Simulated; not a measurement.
# Co3Si2Ho2, PBE: a self-consistent calculation at fixed positions

Program: an electronic-structure code (development build), plane waves with its own PAW datasets. The cell is a known structure type with other elements put in, at an estimated volume. It was generated, and needn't be a real material.

## Input

Lengths are in Å, energies in eV and positions fractional. Keys for the starting density, mixing and convergence are left out.

```yaml
crystal:
  lattice:
    - [0.0, 3.90004797, 0.0]
    - [4.90110803, -1.95002349, 0.0]
    - [1.19621764, 0.0, -6.26248015]
  atoms:
    - { symbol: Co, position: [0.3058, 0.6116, 0.8655] }
    - { symbol: Co, position: [0.6942, 0.3884, 0.1345] }
    - { symbol: Si, position: [0.0933, 0.1866, 0.3609] }
    - { symbol: Si, position: [0.9067, 0.8134, 0.6391] }
    - { symbol: Co, position: [0.0, 0.0, 0.0] }
    - { symbol: Ho, position: [0.6195, 0.239, 0.6774] }
    - { symbol: Ho, position: [0.3805, 0.761, 0.3226] }
kpoints:
  mp_grid: { grid: [5, 4, 3], shift: [0.5, 0.0, 0.0] }
magnetization:
  spin_polarized: true
scf:
  occupations: { method: fermi_dirac }
hamiltonian:
  pseudopotentials: { kind: paw }
  xc: pbe
basis:
  ecutwfc: 420
```

## Result

- Free energy: -39290.0978 eV per cell, -5612.8711 eV per atom (its zero depends on the PAW datasets)
- Energy extrapolated to zero smearing: -39289.9275 eV per cell
- Valence electrons: 101
- k-points at the start of the run: 31
- Spin: collinear
- Total spin moment of the cell: about 10.8 μB

Electrons near each atom are the smooth valence density's integral over a sphere (radii in Å: Co 1.39, Si 1.40, Ho 1.40). The spheres may overlap, only waves up to 11 Å⁻¹ are summed, and the values aren't ionic charges. The spin moments are the program's own, from other spheres that don't overlap.

| Atom | Electrons | Spin moment, μB |
|---|---|---|
| Co 1 | 16.40 | 1.29 |
| Co 2 | 16.40 | 1.29 |
| Si 3 | 3.66 | -0.01 |
| Si 4 | 3.66 | -0.01 |
| Co 5 | 16.33 | 1.28 |
| Ho 6 | 18.98 | 3.69 |
| Ho 7 | 18.98 | 3.69 |

Long-wave Fourier components of the smooth valence density, as its integral over the cell times exp(-iG·r), in electrons:

| h k l | d, Å | Re | Im |
|---|---|---|---|
| 0 0 1 | 6.263 | 16.4 | 0.00 |
| 0 1 0 | 4.814 | -3.60 | 0.00 |
| 0 1 1 | 4.218 | 10.0 | 0.00 |
| 1 0 0 | 3.615 | -15.0 | 0.00 |
| 1 -1 0 | 3.615 | -15.0 | 0.00 |
| 0 1 -1 | 3.512 | -13.2 | 0.00 |
| 1 0 1 | 3.231 | 14.7 | 0.00 |
| 1 -1 -1 | 3.231 | 14.7 | 0.00 |
| 0 0 2 | 3.131 | -7.64 | 0.00 |
| 1 0 -1 | 3.039 | 14.2 | 0.00 |
| 1 -1 1 | 3.039 | 14.2 | 0.00 |
| 0 1 2 | 2.884 | -21.3 | 0.00 |
| 1 1 0 | 2.478 | 45.2 | 0.00 |
| 1 -2 0 | 2.478 | 45.2 | 0.00 |

This state isn't known to be the ground state. An open f shell has many self-consistent states, and a run often ends in a higher one.
